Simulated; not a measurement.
# B3H6NaSr4, PBEsol: a self-consistent calculation at fixed positions

Program: an electronic-structure code (development build), plane waves with its own PAW datasets. The cell is a known structure type with other elements put in, at an estimated volume, with no exact symmetry. It was generated, and needn't be a real material.

## Input

Lengths are in Å, energies in eV and positions fractional. Keys for the starting density, mixing and convergence are left out.

```yaml
crystal:
  lattice:
    - [-3.85124868, 3.85683101, 3.84218928]
    - [3.86600069, -3.84139614, 3.84150742]
    - [3.84598401, 3.83613147, -3.8267544]
  atoms:
    - { symbol: B, position: [0.037657, 0.519795, 0.511221] }
    - { symbol: B, position: [0.492052, 0.004476, 0.496903] }
    - { symbol: B, position: [0.509828, 0.497409, 0.012005] }
    - { symbol: H, position: [0.027459, 0.336404, 0.347155] }
    - { symbol: H, position: [0.334786, 0.004823, 0.328891] }
    - { symbol: H, position: [0.989346, 0.673081, 0.679473] }
    - { symbol: H, position: [0.687767, 0.998233, 0.678673] }
    - { symbol: H, position: [0.342046, 0.322959, 0.013877] }
    - { symbol: H, position: [0.680361, 0.688529, 0.020493] }
    - { symbol: Na, position: [0.009928, 0.021855, 0.000186] }
    - { symbol: Sr, position: [0.494003, 0.493715, 0.484303] }
    - { symbol: Sr, position: [0.494553, 0.994814, 0.994501] }
    - { symbol: Sr, position: [0.983401, 0.987726, 0.495196] }
    - { symbol: Sr, position: [0.000458, 0.49471, 0.999554] }
kpoints:
  mp_grid: { grid: [4, 4, 4], shift: [0.5, 0.0, 0.0] }
magnetization:
  spin_polarized: false
scf:
  occupations: { method: fermi_dirac }
  lower_state_search: "off"
hamiltonian:
  pseudopotentials: { kind: paw }
  xc: pbesol
basis:
  ecutwfc: 420
```

## Result

- Free energy: -15992.3231 eV per cell, -1142.3088 eV per atom (its zero depends on the PAW datasets)
- Energy extrapolated to zero smearing: -15992.2393 eV per cell
- Valence electrons: 64
- k-points at the start of the run: 32
- Spin: not polarised

Electrons near each atom are the smooth valence density's integral over a sphere (radii in Å: B 1.15, H 0.66, Na 1.40, Sr 1.40). The spheres may overlap, only waves up to 11 Å⁻¹ are summed, and the values aren't ionic charges.

| Atom | Electrons |
|---|---|
| B 1 | 2.53 |
| B 2 | 2.55 |
| B 3 | 2.57 |
| H 4 | 0.69 |
| H 5 | 0.72 |
| H 6 | 0.63 |
| H 7 | 0.62 |
| H 8 | 0.69 |
| H 9 | 0.66 |
| Na 10 | 8.52 |
| Sr 11 | 8.04 |
| Sr 12 | 8.03 |
| Sr 13 | 8.04 |
| Sr 14 | 8.03 |

Long-wave Fourier components of the smooth valence density, as its integral over the cell times exp(-iG·r), in electrons:

| h k l | d, Å | Re | Im |
|---|---|---|---|
| 0 1 0 | 5.454 | 5.54 | -0.56 |
| 1 -1 0 | 5.450 | 5.76 | 0.94 |
| 1 0 0 | 5.447 | 5.42 | -0.79 |
| 0 0 1 | 5.443 | 5.52 | -0.82 |
| 1 0 -1 | 5.433 | 5.64 | -1.21 |
| 0 1 -1 | 5.426 | 5.61 | -2.34 |
| 1 -1 -1 | 3.856 | -8.52 | 1.62 |
| 1 -1 1 | 3.846 | -8.58 | -1.16 |
| 1 1 -1 | 3.842 | -8.58 | -3.16 |
| 0 1 1 | 3.150 | 3.52 | -0.63 |
| 1 -2 0 | 3.148 | 3.53 | 1.21 |
| 1 1 0 | 3.147 | 3.18 | 0.10 |
| 1 0 1 | 3.146 | 3.35 | 0.32 |
| 2 -1 0 | 3.145 | 3.63 | 2.05 |

This state isn't known to be the ground state.
